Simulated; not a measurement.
# OBiCa3, r2SCAN: a self-consistent calculation at fixed positions

Program: an electronic-structure code (development build), plane waves with its own PAW datasets. The cell is a crystal's, with a point defect. It was generated, and needn't be a real material.

## Input

Lengths are in Å, energies in eV and positions fractional. Keys for the starting density, mixing and convergence are left out.

```yaml
crystal:
  lattice:
    - [4.834611, 0.02618, 0.068389]
    - [0.02618, 4.854399, 0.042763]
    - [0.068389, 0.042763, 4.753115]
  atoms:
    - { symbol: O, position: [0.487937, 0.504774, 0.49916] }
    - { symbol: Bi, position: [0.006604, 0.00805, 0.018974] }
    - { symbol: Ca, position: [0.014613, 0.516622, 0.512261] }
    - { symbol: Ca, position: [0.473713, 0.97298, 0.510255] }
    - { symbol: Ca, position: [0.508443, 0.501302, 0.992318] }
kpoints:
  mp_grid: { grid: [4, 4, 4], shift: [0.0, 0.0, 0.0] }
magnetization:
  spin_polarized: false
scf:
  occupations: { method: fermi_dirac }
  lower_state_search: "off"
hamiltonian:
  pseudopotentials: { kind: paw }
  xc: r2scan
basis:
  ecutwfc: 500
```

## Result

- Free energy: -18450.4649 eV per cell, -3690.0930 eV per atom (its zero depends on the PAW datasets)
- Energy extrapolated to zero smearing: -18450.4359 eV per cell
- Valence electrons: 51
- k-points at the start of the run: 36
- Spin: not polarised

Electrons near each atom are the smooth valence density's integral over a sphere (radii in Å: O 0.95, Bi 1.40, Ca 1.40). The spheres may overlap, only waves up to 11 Å⁻¹ are summed, and the values aren't ionic charges.

| Atom | Electrons |
|---|---|
| O 1 | 5.70 |
| Bi 2 | 13.03 |
| Ca 3 | 8.56 |
| Ca 4 | 8.56 |
| Ca 5 | 8.55 |

Long-wave Fourier components of the smooth valence density, as its integral over the cell times exp(-iG·r), in electrons:

| h k l | d, Å | Re | Im |
|---|---|---|---|
| 0 1 0 | 4.854 | -1.54 | 1.74 |
| 1 0 0 | 4.833 | -1.38 | -2.46 |
| 0 0 1 | 4.751 | -1.53 | 0.03 |
| 1 1 0 | 3.443 | 8.21 | -1.82 |
| 1 0 1 | 3.437 | 7.72 | 0.67 |
| 0 1 1 | 3.425 | 7.57 | -3.68 |
| 1 -1 0 | 3.407 | 7.68 | 0.29 |
| 0 1 -1 | 3.366 | 7.80 | -0.82 |
| 1 0 -1 | 3.341 | 7.42 | 3.13 |
| 1 1 1 | 2.832 | 18.4 | -1.84 |
| 1 -1 1 | 2.779 | 18.5 | -1.96 |
| 1 -1 -1 | 2.759 | 18.3 | 0.75 |
| 1 1 -1 | 2.745 | 17.8 | 0.85 |
| 0 2 0 | 2.427 | 23.4 | -0.34 |

This state isn't known to be the ground state.
